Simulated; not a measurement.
# Li2P2Ti4Au4, PBE: a self-consistent calculation at fixed positions

Program: an electronic-structure code (development build), plane waves with its own PAW datasets. The cell is disordered. It was generated, and needn't be a real material.

## Input

Lengths are in Å, energies in eV and positions fractional. Keys for the starting density, mixing and convergence are left out.

```yaml
crystal:
  lattice:
    - [7.57973, -0.46706, 0.634668]
    - [2.107064, 7.152206, -0.427074]
    - [0.848524, 0.154058, 5.29662]
  atoms:
    - { symbol: Li, position: [0.402628, 0.023036, 0.843734] }
    - { symbol: Li, position: [0.772155, 0.823547, 0.569103] }
    - { symbol: P, position: [0.073224, 0.994925, 0.177852] }
    - { symbol: P, position: [0.508618, 0.629157, 0.681241] }
    - { symbol: Ti, position: [0.178142, 0.595132, 0.168459] }
    - { symbol: Ti, position: [0.141101, 0.830694, 0.677138] }
    - { symbol: Ti, position: [0.184141, 0.361603, 0.670407] }
    - { symbol: Ti, position: [0.587401, 0.164228, 0.350499] }
    - { symbol: Au, position: [0.910621, 0.344514, 0.343232] }
    - { symbol: Au, position: [0.808024, 0.148563, 0.800307] }
    - { symbol: Au, position: [0.784299, 0.529369, 0.922] }
    - { symbol: Au, position: [0.480142, 0.786618, 0.234906] }
kpoints:
  mp_grid: { grid: [3, 3, 4], shift: [0.0, 0.5, 0.0] }
magnetization:
  spin_polarized: false
scf:
  occupations: { method: fermi_dirac }
  lower_state_search: "off"
hamiltonian:
  pseudopotentials: { kind: paw }
  xc: pbe
total_charge: 2
basis:
  ecutwfc: 420
```

## Result

- Free energy: -64528.0039 eV per cell, -5377.3337 eV per atom (its zero depends on the PAW datasets)
- Energy extrapolated to zero smearing: -64527.6860 eV per cell
- Valence electrons: 138
- k-points at the start of the run: 19
- Spin: not polarised

Electrons near each atom are the smooth valence density's integral over a sphere (radii in Å: Li 1.40, P 1.39, Ti 1.40, Au 1.40). The spheres may overlap, only waves up to 11 Å⁻¹ are summed, and the values aren't ionic charges.

| Atom | Electrons |
|---|---|
| Li 1 | 2.53 |
| Li 2 | 2.50 |
| P 3 | 4.02 |
| P 4 | 4.01 |
| Ti 5 | 10.31 |
| Ti 6 | 10.34 |
| Ti 7 | 10.29 |
| Ti 8 | 10.24 |
| Au 9 | 17.62 |
| Au 10 | 17.62 |
| Au 11 | 17.61 |
| Au 12 | 17.62 |

Long-wave Fourier components of the smooth valence density, as its integral over the cell times exp(-iG·r), in electrons:

| h k l | d, Å | Re | Im |
|---|---|---|---|
| 0 1 0 | 7.285 | -12.5 | -5.02 |
| 1 0 0 | 7.221 | 11.8 | 17.5 |
| 1 1 0 | 5.806 | 10.7 | -23.1 |
| 0 0 1 | 5.209 | 1.03 | -2.51 |
| 1 0 1 | 4.807 | -7.03 | 25.6 |
| 1 -1 0 | 4.644 | -38.2 | 18.0 |
| 0 1 -1 | 4.315 | -17.0 | 6.69 |
| 1 1 1 | 4.235 | -10.7 | 0.73 |
| 0 1 1 | 4.163 | 0.79 | 15.1 |
| 1 -1 1 | 3.822 | 14.0 | 11.0 |
| 1 0 -1 | 3.812 | 5.26 | -5.41 |
| 0 2 0 | 3.642 | -11.9 | -0.31 |
| 2 0 0 | 3.611 | -9.40 | 2.70 |
| 1 1 -1 | 3.597 | 12.1 | -15.6 |

This state isn't known to be the ground state.
